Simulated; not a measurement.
# Ga2Na2P4K4, r2SCAN: a self-consistent calculation at fixed positions

Program: an electronic-structure code (development build), plane waves with its own PAW datasets. The cell is strained, with displaced atoms. It was generated, and needn't be a real material.

## Input

Lengths are in Å, energies in eV and positions fractional. Keys for the starting density, mixing and convergence are left out.

```yaml
crystal:
  lattice:
    - [-0.015477, 0.131682, 6.452558]
    - [6.590708, 0.152003, -0.015989]
    - [3.469622, 7.243484, -3.085229]
  atoms:
    - { symbol: Ga, position: [0.739305, 0.533838, 0.988725] }
    - { symbol: Ga, position: [0.276462, 0.519141, 0.996804] }
    - { symbol: Na, position: [0.246632, 0.001509, 0.000804] }
    - { symbol: Na, position: [0.715204, 0.979769, 0.980523] }
    - { symbol: P, position: [0.638706, 0.57945, 0.212327] }
    - { symbol: P, position: [0.39571, 0.330889, 0.841806] }
    - { symbol: P, position: [0.898708, 0.773686, 0.816415] }
    - { symbol: P, position: [0.104497, 0.21424, 0.199903] }
    - { symbol: K, position: [0.833111, 0.401796, 0.698597] }
    - { symbol: K, position: [0.15715, 0.578544, 0.307215] }
    - { symbol: K, position: [0.690478, 0.088344, 0.307129] }
    - { symbol: K, position: [0.359281, 0.943008, 0.621098] }
kpoints:
  mp_grid: { grid: [3, 3, 3], shift: [0.5, 0.5, 0.5] }
magnetization:
  spin_polarized: false
scf:
  occupations: { method: gaussian, width: 0.0412 }
  lower_state_search: "off"
hamiltonian:
  pseudopotentials: { kind: paw }
  xc: r2scan
basis:
  ecutwfc: 500
```

## Result

- Free energy: -19769.3519 eV per cell, -1647.4460 eV per atom (its zero depends on the PAW datasets)
- Energy extrapolated to zero smearing: -19769.3519 eV per cell
- Valence electrons: 100
- k-points at the start of the run: 14
- Spin: not polarised

Electrons near each atom are the smooth valence density's integral over a sphere (radii in Å: Ga 1.40, Na 1.40, P 1.39, K 1.40). The spheres may overlap, only waves up to 11 Å⁻¹ are summed, and the values aren't ionic charges.

| Atom | Electrons |
|---|---|
| Ga 1 | 12.23 |
| Ga 2 | 11.99 |
| Na 3 | 8.44 |
| Na 4 | 8.42 |
| P 5 | 4.49 |
| P 6 | 4.45 |
| P 7 | 4.61 |
| P 8 | 4.43 |
| K 9 | 7.86 |
| K 10 | 7.90 |
| K 11 | 7.89 |
| K 12 | 7.85 |

Long-wave Fourier components of the smooth valence density, as the integral over the cell of the density times exp(-iG·r), in electrons:

| h k l | d, Å | Re | Im |
|---|---|---|---|
| 0 0 1 | 7.223 | 33.5 | -0.62 |
| 0 1 1 | 6.099 | -12.3 | 3.87 |
| 1 0 0 | 5.981 | -3.20 | 1.91 |
| 0 1 0 | 5.890 | -10.1 | 0.99 |
| 1 0 -1 | 5.800 | -0.03 | 2.91 |
| 1 -1 -1 | 4.622 | 1.92 | -0.41 |
| 1 1 0 | 4.593 | -4.81 | -0.52 |
| 1 1 1 | 3.989 | 9.66 | -0.47 |
| 0 1 2 | 3.976 | -0.17 | 4.41 |
| 1 0 1 | 3.937 | -4.79 | -0.13 |
| 1 -1 -2 | 3.898 | 14.6 | -5.07 |
| 1 -1 0 | 3.888 | -8.55 | -1.03 |
| 0 1 -1 | 3.804 | -8.21 | 2.91 |
| 1 0 -2 | 3.784 | -3.56 | -7.51 |

This state isn't known to be the ground state.
